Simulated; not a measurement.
# Eu2O2I2, r2SCAN: a self-consistent calculation at fixed positions

Program: an electronic-structure code (development build), plane waves with its own PAW datasets. The cell is a slab in vacuum. It was generated, and needn't be a real material.

## Input

Lengths are in Å, energies in eV and positions fractional. Keys for the starting density, mixing and convergence are left out.

```yaml
crystal:
  lattice:
    - [8.953484, 0.0, 0.0]
    - [0.460761, 5.30861, 0.0]
    - [0.0, 0.0, 18.80232926]
  atoms:
    - { symbol: Eu, position: [0.127491, 0.095432, 0.46821879], spin: 7.0 }
    - { symbol: Eu, position: [0.877667, 0.614712, 0.45772702], spin: 7.0 }
    - { symbol: O, position: [0.968599, 0.335644, 0.53430267] }
    - { symbol: O, position: [0.003156, 0.88249, 0.54792835] }
    - { symbol: I, position: [0.692809, 0.144882, 0.46061763] }
    - { symbol: I, position: [0.326678, 0.677332, 0.45207165] }
kpoints:
  mp_grid: { grid: [2, 4, 1], shift: [0.0, 0.5, 0.0] }
magnetization:
  spin_polarized: true
scf:
  occupations: { method: fermi_dirac }
hamiltonian:
  pseudopotentials: { kind: paw }
  xc: r2scan
efield:
  axis: 3
  dipole_correction: true
  amplitude: -0.104
basis:
  ecutwfc: 500
```

## Result

- Free energy: -33755.3759 eV per cell, -5625.8960 eV per atom (its zero depends on the PAW datasets)
- Energy extrapolated to zero smearing: -33755.2937 eV per cell
- Valence electrons: 80
- k-points at the start of the run: 4
- Spin: collinear
- Total spin moment of the cell: about 12.0 μB

Electrons near each atom are the smooth valence density's integral over a sphere (radii in Å: Eu 1.40, O 0.95, I 1.40). The spheres may overlap, only waves up to 11 Å⁻¹ are summed, and the values aren't ionic charges. The spin moments are the program's own, from other spheres that don't overlap.

| Atom | Electrons | Spin moment, μB |
|---|---|---|
| Eu 1 | 14.96 | 6.32 |
| Eu 2 | 14.84 | 6.36 |
| O 3 | 5.56 | -0.49 |
| O 4 | 5.41 | -0.83 |
| I 5 | 15.12 | -0.08 |
| I 6 | 15.17 | -0.05 |

Long-wave Fourier components of the smooth valence density, as the integral over the cell of the density times exp(-iG·r), in electrons:

| h k l | d, Å | Re | Im |
|---|---|---|---|
| 0 0 1 | 18.802 | -76.2 | -13.4 |
| 0 0 2 | 9.401 | 65.5 | 24.7 |
| 1 0 0 | 8.920 | 20.6 | 1.52 |
| 1 0 1 | 8.059 | -20.1 | 0.32 |
| 1 0 -1 | 8.059 | -19.7 | -3.34 |
| 1 0 2 | 6.471 | 18.2 | -1.83 |
| 1 0 -2 | 6.471 | 17.7 | 4.74 |
| 0 0 3 | 6.267 | -50.2 | -32.2 |
| 0 1 0 | 5.309 | 4.77 | 1.77 |
| 1 0 3 | 5.128 | -15.1 | 2.78 |
| 1 0 -3 | 5.128 | -14.6 | -5.44 |
| 0 1 1 | 5.109 | -2.97 | -0.58 |
| 0 1 -1 | 5.109 | -6.46 | -2.00 |
| 1 1 0 | 4.746 | 12.5 | -3.57 |

This state isn't known to be the ground state.
